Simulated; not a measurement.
# PbO2F2, r2SCAN: a self-consistent calculation at fixed positions

Program: an electronic-structure code (development build), plane waves with its own PAW datasets. The system is an isolated atom, molecule or cluster in a periodic box.

## Input

Lengths are in Å, energies in eV and positions fractional. Keys for the starting density, mixing and convergence are left out.

```yaml
crystal:
  lattice:
    - [14.347577, 0.0, 0.0]
    - [0.0, 14.347577, 0.0]
    - [0.0, 0.0, 14.347577]
  atoms:
    - { symbol: Pb, position: [0.5, 0.5, 0.5] }
    - { symbol: O, position: [0.573678252, 0.573678252, 0.573678252] }
    - { symbol: O, position: [0.573678252, 0.426321748, 0.426321748] }
    - { symbol: F, position: [0.417018256, 0.582981744, 0.417018256] }
    - { symbol: F, position: [0.417018256, 0.417018256, 0.582981744] }
kpoints:
  mp_grid: { grid: [1, 1, 1], shift: [0.0, 0.0, 0.0] }
magnetization:
  spin_polarized: false
scf:
  occupations: { method: fermi_dirac }
  lower_state_search: "off"
hamiltonian:
  pseudopotentials: { kind: paw }
  xc: r2scan
basis:
  ecutwfc: 500
```

## Result

- Free energy: -14665.4059 eV per cell, -2933.0812 eV per atom (its zero depends on the PAW datasets)
- Energy extrapolated to zero smearing: -14665.1999 eV per cell
- Valence electrons: 40
- k-points at the start of the run: 1
- Spin: not polarised

Electrons near each atom are the smooth valence density's integral over a sphere (radii in Å: Pb 1.40, O 0.95, F 0.96). The spheres may overlap, only waves up to 11 Å⁻¹ are summed, and the values aren't ionic charges.

| Atom | Electrons |
|---|---|
| Pb 1 | 12.77 |
| O 2 | 5.49 |
| O 3 | 5.49 |
| F 4 | 6.64 |
| F 5 | 6.64 |

Long-wave Fourier components of the smooth valence density, as its integral over the cell times exp(-iG·r), in electrons:

| h k l | d, Å | Re | Im |
|---|---|---|---|
| 0 0 1 | 14.348 | -36.0 | 0.00 |
| 0 1 0 | 14.348 | -36.0 | 0.00 |
| 1 0 0 | 14.348 | -36.0 | -1.70 |
| 0 1 1 | 10.145 | 33.7 | 0.00 |
| 0 1 -1 | 10.145 | 31.4 | 0.00 |
| 1 0 1 | 10.145 | 32.6 | 1.32 |
| 1 0 -1 | 10.145 | 32.6 | 1.32 |
| 1 1 0 | 10.145 | 32.6 | 1.32 |
| 1 -1 0 | 10.145 | 32.6 | 1.32 |
| 1 1 1 | 8.284 | -30.4 | -3.81 |
| 1 1 -1 | 8.284 | -28.6 | 1.79 |
| 1 -1 1 | 8.284 | -28.6 | 1.79 |
| 1 -1 -1 | 8.284 | -30.4 | -3.81 |
| 0 0 2 | 7.174 | 25.6 | 0.00 |

This state isn't known to be the ground state.
